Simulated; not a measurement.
# Ir2In6Ni, r2SCAN: a self-consistent calculation at fixed positions

Program: an electronic-structure code (development build), plane waves with its own PAW datasets. The cell is a crystal's, with a point defect. It was generated, and needn't be a real material.

## Input

Lengths are in Å, energies in eV and positions fractional. Keys for the starting density, mixing and convergence are left out.

```yaml
crystal:
  lattice:
    - [4.552937, -0.023414, -4.578823]
    - [0.013228, 4.526917, 0.036642]
    - [4.469858, 0.04987, 4.495744]
  atoms:
    - { symbol: Ir, position: [0.013844, 0.008318, 0.994942] }
    - { symbol: Ir, position: [0.492968, 0.003621, 0.508318] }
    - { symbol: In, position: [0.237159, 0.495771, 0.735518] }
    - { symbol: In, position: [0.743345, 0.51058, 0.241038] }
    - { symbol: In, position: [0.997874, 0.004323, 0.502503] }
    - { symbol: In, position: [0.497439, 0.984751, 0.003804] }
    - { symbol: In, position: [0.262889, 0.522427, 0.247151] }
    - { symbol: In, position: [0.739495, 0.510737, 0.751824] }
    - { symbol: Ni, position: [0.010377, 0.507648, 0.464132] }
kpoints:
  mp_grid: { grid: [3, 4, 3], shift: [0.0, 0.0, 0.0] }
magnetization:
  spin_polarized: false
scf:
  occupations: { method: tetrahedron }
hamiltonian:
  pseudopotentials: { kind: paw }
  xc: r2scan
basis:
  ecutwfc: 500
```

## Result

- Free energy: -63408.8189 eV per cell, -7045.4243 eV per atom (its zero depends on the PAW datasets)
- Valence electrons: 130
- k-points at the start of the run: 19
- Spin: not polarised

Electrons near each atom are the smooth valence density's integral over a sphere (radii in Å: Ir 1.40, In 1.40, Ni 1.38). The spheres may overlap, only waves up to 11 Å⁻¹ are summed, and the values aren't ionic charges.

| Atom | Electrons |
|---|---|
| Ir 1 | 15.67 |
| Ir 2 | 15.69 |
| In 3 | 11.54 |
| In 4 | 11.56 |
| In 5 | 11.69 |
| In 6 | 11.35 |
| In 7 | 11.66 |
| In 8 | 11.41 |
| Ni 9 | 18.88 |

Long-wave Fourier components of the smooth valence density, as its integral over the cell times exp(-iG·r), in electrons:

| h k l | d, Å | Re | Im |
|---|---|---|---|
| 1 0 0 | 6.457 | 15.6 | -3.07 |
| 0 0 1 | 6.339 | -16.5 | -2.62 |
| 1 0 -1 | 4.536 | -8.48 | 3.60 |
| 0 1 0 | 4.526 | -8.79 | 2.90 |
| 1 0 1 | 4.511 | -8.89 | -0.54 |
| 1 -1 0 | 3.719 | -13.8 | 0.21 |
| 0 1 1 | 3.711 | 16.3 | 4.36 |
| 1 1 0 | 3.694 | -14.2 | -1.61 |
| 0 1 -1 | 3.657 | 12.8 | -4.11 |
| 1 -1 -1 | 3.231 | 19.2 | -4.26 |
| 2 0 0 | 3.228 | 19.5 | -4.06 |
| 1 1 1 | 3.205 | 19.4 | -3.92 |
| 1 -1 1 | 3.185 | 19.3 | 2.79 |
| 1 1 -1 | 3.178 | 18.7 | -5.54 |

This state isn't known to be the ground state.
